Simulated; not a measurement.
# In4Sr2As4, a composed functional: a self-consistent calculation at fixed positions

Program: an electronic-structure code (development build), plane waves with its own PAW datasets. The cell is strained, with displaced atoms. It was generated, and needn't be a real material.

## Input

Lengths are in Å, energies in eV and positions fractional. Keys for the starting density, mixing and convergence are left out.

```yaml
crystal:
  lattice:
    - [2.126041, 3.735708, -0.037091]
    - [-2.120135, 3.732298, -0.065377]
    - [0.121324, -0.25375, 18.640627]
  atoms:
    - { symbol: In, position: [0.335458, 0.303297, 0.178699] }
    - { symbol: In, position: [0.637004, 0.659984, 0.674235] }
    - { symbol: In, position: [0.376444, 0.358182, 0.333505] }
    - { symbol: In, position: [0.686732, 0.666095, 0.842101] }
    - { symbol: Sr, position: [0.935223, 0.990754, 0.996602] }
    - { symbol: Sr, position: [0.964085, 0.973004, 0.48873] }
    - { symbol: As, position: [0.385955, 0.318686, 0.608425] }
    - { symbol: As, position: [0.688734, 0.662938, 0.10972] }
    - { symbol: As, position: [0.328621, 0.245817, 0.882773] }
    - { symbol: As, position: [0.687844, 0.742024, 0.376404] }
kpoints:
  mp_grid: { grid: [5, 5, 1], shift: [0.5, 0.0, 0.0] }
magnetization:
  spin_polarized: false
scf:
  occupations: { method: gaussian, width: 0.1187 }
  lower_state_search: "off"
hamiltonian:
  pseudopotentials: { kind: paw }
  xc: { exchange: slater, correlation: pbe }
basis:
  ecutwfc: 420
```

## Result

- Free energy: -47358.5028 eV per cell, -4735.8503 eV per atom (its zero depends on the PAW datasets)
- Energy extrapolated to zero smearing: -47358.4963 eV per cell
- Valence electrons: 132
- k-points at the start of the run: 13
- Spin: not polarised

Electrons near each atom are the smooth valence density's integral over a sphere (radii in Å: In 1.40, Sr 1.40, As 1.40). The spheres may overlap, only waves up to 11 Å⁻¹ are summed, and the values aren't ionic charges.

| Atom | Electrons |
|---|---|
| In 1 | 11.40 |
| In 2 | 11.40 |
| In 3 | 11.58 |
| In 4 | 11.65 |
| Sr 5 | 8.03 |
| Sr 6 | 8.05 |
| As 7 | 14.01 |
| As 8 | 14.00 |
| As 9 | 14.29 |
| As 10 | 14.20 |

Long-wave Fourier components of the smooth valence density, as the integral over the cell of the density times exp(-iG·r), in electrons:

| h k l | d, Å | Re | Im |
|---|---|---|---|
| 0 0 1 | 18.634 | 0.62 | -1.52 |
| 0 0 2 | 9.317 | -0.39 | 4.30 |
| 0 0 3 | 6.211 | 1.44 | 2.74 |
| 0 0 4 | 4.659 | -51.6 | -1.19 |
| 1 1 0 | 3.733 | -34.7 | 7.01 |
| 0 0 5 | 3.727 | -2.25 | -0.90 |
| 1 0 0 | 3.694 | -31.8 | 8.21 |
| 0 1 0 | 3.688 | -17.3 | 0.53 |
| 1 1 -1 | 3.680 | -14.4 | -10.9 |
| 1 1 1 | 3.641 | 0.80 | -7.77 |
| 0 1 -1 | 3.635 | -0.95 | -1.71 |
| 1 0 -1 | 3.625 | 3.35 | 3.09 |
| 1 0 1 | 3.622 | 4.75 | -0.87 |
| 0 1 1 | 3.601 | 3.12 | -0.50 |

This state isn't known to be the ground state.
